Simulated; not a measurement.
# Cu4F6O4, r2SCAN +U: a self-consistent calculation at fixed positions

Program: an electronic-structure code (development build), plane waves with its own PAW datasets. The cell is a known structure type with other elements put in, at an estimated volume. It was generated, and needn't be a real material.

## Input

Lengths are in Å, energies in eV and positions fractional. Keys for the starting density, mixing and convergence are left out.

```yaml
crystal:
  lattice:
    - [5.04862436, 0.0, 0.0]
    - [-0.03221713, 5.5604951, 0.0]
    - [-2.28892548, -2.16357513, 5.93333978]
  atoms:
    - { symbol: Cu, position: [0.58, 0.68111, 0.67621] }
    - { symbol: Cu, position: [0.42, 0.31889, 0.32379] }
    - { symbol: Cu, position: [0.92495, 0.807, 0.31351] }
    - { symbol: Cu, position: [0.07505, 0.193, 0.68649] }
    - { symbol: F, position: [0.8866, 0.7472, 0.992] }
    - { symbol: F, position: [0.1134, 0.2528, 0.008] }
    - { symbol: F, position: [0.4284, 0.028, 0.7853] }
    - { symbol: F, position: [0.5716, 0.972, 0.2147] }
    - { symbol: F, position: [0.3357, 0.5294, 0.8037] }
    - { symbol: F, position: [0.6643, 0.4706, 0.1963] }
    - { symbol: O, position: [0.7617, 0.3583, 0.605] }
    - { symbol: O, position: [0.2383, 0.6417, 0.395] }
    - { symbol: O, position: [0.8454, 0.8597, 0.5928] }
    - { symbol: O, position: [0.1546, 0.1403, 0.4072] }
kpoints:
  mp_grid: { grid: [4, 4, 3], shift: [0.0, 0.0, 0.0] }
magnetization:
  spin_polarized: false
scf:
  occupations: { method: fermi_dirac, width: 0.0232 }
  lower_state_search: "off"
hamiltonian:
  pseudopotentials: { kind: paw }
  xc: r2scan
  hubbard:
    projectors: all-electron-ortho-atomic
    sites: [{ species: Cu, l: d, u: 5.27, j: 0.46 }]
basis:
  ecutwfc: 500
```

## Result

- Free energy: -33632.4252 eV per cell, -2402.3161 eV per atom (its zero depends on the PAW datasets)
- Energy extrapolated to zero smearing: -33632.4135 eV per cell
- Valence electrons: 142
- k-points at the start of the run: 26
- Spin: not polarised

Electrons near each atom are the smooth valence density's integral over a sphere (radii in Å: Cu 1.40, F 0.96, O 0.95). The spheres may overlap, only waves up to 11 Å⁻¹ are summed, and the values aren't ionic charges.

| Atom | Electrons |
|---|---|
| Cu 1 | 18.74 |
| Cu 2 | 18.74 |
| Cu 3 | 19.11 |
| Cu 4 | 19.11 |
| F 5 | 6.60 |
| F 6 | 6.60 |
| F 7 | 6.61 |
| F 8 | 6.61 |
| F 9 | 6.60 |
| F 10 | 6.60 |
| O 11 | 5.47 |
| O 12 | 5.47 |
| O 13 | 5.44 |
| O 14 | 5.44 |

Eigenvalues of the Hubbard occupation matrices (for one spin):

- Cu 1 3d: 0.81 0.84 0.99 0.99 0.99
- Cu 2 3d: 0.81 0.84 0.99 0.99 0.99
- Cu 3 3d: 0.78 0.81 0.99 0.99 0.99
- Cu 4 3d: 0.78 0.81 0.99 0.99 0.99

Long-wave Fourier components of the smooth valence density, as its integral over the cell times exp(-iG·r), in electrons:

| h k l | d, Å | Re | Im |
|---|---|---|---|
| 0 0 1 | 5.933 | -26.4 | 0.00 |
| 0 1 0 | 5.224 | -2.47 | 0.00 |
| 0 1 -1 | 4.826 | -1.78 | 0.00 |
| 1 0 0 | 4.707 | -1.20 | 0.00 |
| 1 0 -1 | 4.581 | -2.72 | 0.00 |
| 1 -1 0 | 3.745 | 51.6 | 0.00 |
| 1 1 -1 | 3.709 | -57.9 | 0.00 |
| 0 1 1 | 3.387 | 1.16 | 0.00 |
| 1 1 0 | 3.292 | -12.1 | 0.00 |
| 1 -1 -1 | 3.229 | 19.9 | 0.00 |
| 1 0 1 | 3.171 | 4.44 | 0.00 |
| 1 -1 1 | 3.108 | -47.8 | 0.00 |
| 0 1 -2 | 3.071 | -0.20 | 0.00 |
| 1 0 -2 | 3.058 | -3.18 | 0.00 |

This state isn't known to be the ground state.
